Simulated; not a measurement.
# SrAlGeH, LDA with spin-orbit coupling: a self-consistent calculation at fixed positions

Program: an electronic-structure code (development build), plane waves with its own PAW datasets. The cell is a known structure type with other elements put in, at an estimated volume. It was generated, and needn't be a real material.

## Input

Lengths are in Å, energies in eV and positions fractional. Keys for the starting density, mixing and convergence are left out.

```yaml
crystal:
  lattice:
    - [2.132268, 3.693194, 0.0]
    - [-2.132268, 3.693194, 0.0]
    - [0.0, 0.0, 5.119653]
  atoms:
    - { symbol: Sr, position: [0.0, 0.0, 0.0] }
    - { symbol: Al, position: [0.66667, 0.66666, 0.5395] }
    - { symbol: Ge, position: [0.33333, 0.33334, 0.4551] }
    - { symbol: H, position: [0.66667, 0.66666, 0.8703] }
kpoints:
  mp_grid: { grid: [5, 5, 4], shift: [0.0, 0.0, 0.5] }
magnetization:
  noncollinear: true
  spin_orbit: true
scf:
  occupations: { method: fermi_dirac }
hamiltonian:
  pseudopotentials: { kind: paw_fr }
  xc: lda
basis:
  ecutwfc: 420
```

## Result

- Free energy: -8191.3530 eV per cell, -2047.8382 eV per atom (its zero depends on the PAW datasets)
- Energy extrapolated to zero smearing: -8191.3523 eV per cell
- Valence electrons: 28
- k-points at the start of the run: 14
- Spin: spinor wavefunctions, with every site's spin moment under 0.01 μB

Electrons near each atom are the smooth valence density's integral over a sphere (radii in Å: Sr 1.40, Al 1.40, Ge 1.40, H 0.66). The spheres may overlap, only waves up to 11 Å⁻¹ are summed, and the values aren't ionic charges.

| Atom | Electrons |
|---|---|
| Sr 1 | 8.03 |
| Al 2 | 2.29 |
| Ge 3 | 13.14 |
| H 4 | 0.67 |

Long-wave Fourier components of the smooth valence density, as its integral over the cell times exp(-iG·r), in electrons:

| h k l | d, Å | Re | Im |
|---|---|---|---|
| 0 0 1 | 5.120 | -5.49 | -2.32 |
| 0 1 0 | 3.693 | -0.66 | -7.89 |
| 1 0 0 | 3.693 | -0.66 | -7.89 |
| 1 1 0 | 3.693 | -0.66 | 7.89 |
| 0 1 1 | 2.995 | 6.32 | 9.12 |
| 0 1 -1 | 2.995 | 12.2 | 7.08 |
| 1 0 1 | 2.995 | 6.32 | 9.12 |
| 1 0 -1 | 2.995 | 12.2 | 7.08 |
| 1 1 1 | 2.995 | 12.2 | -7.08 |
| 1 1 -1 | 2.995 | 6.32 | -9.12 |
| 0 0 2 | 2.560 | 11.2 | 5.23 |
| 1 2 0 | 2.132 | 10.7 | 0.00 |
| 1 -1 0 | 2.132 | 10.7 | 0.00 |
| 2 1 0 | 2.132 | 10.7 | 0.00 |

This state isn't known to be the ground state.
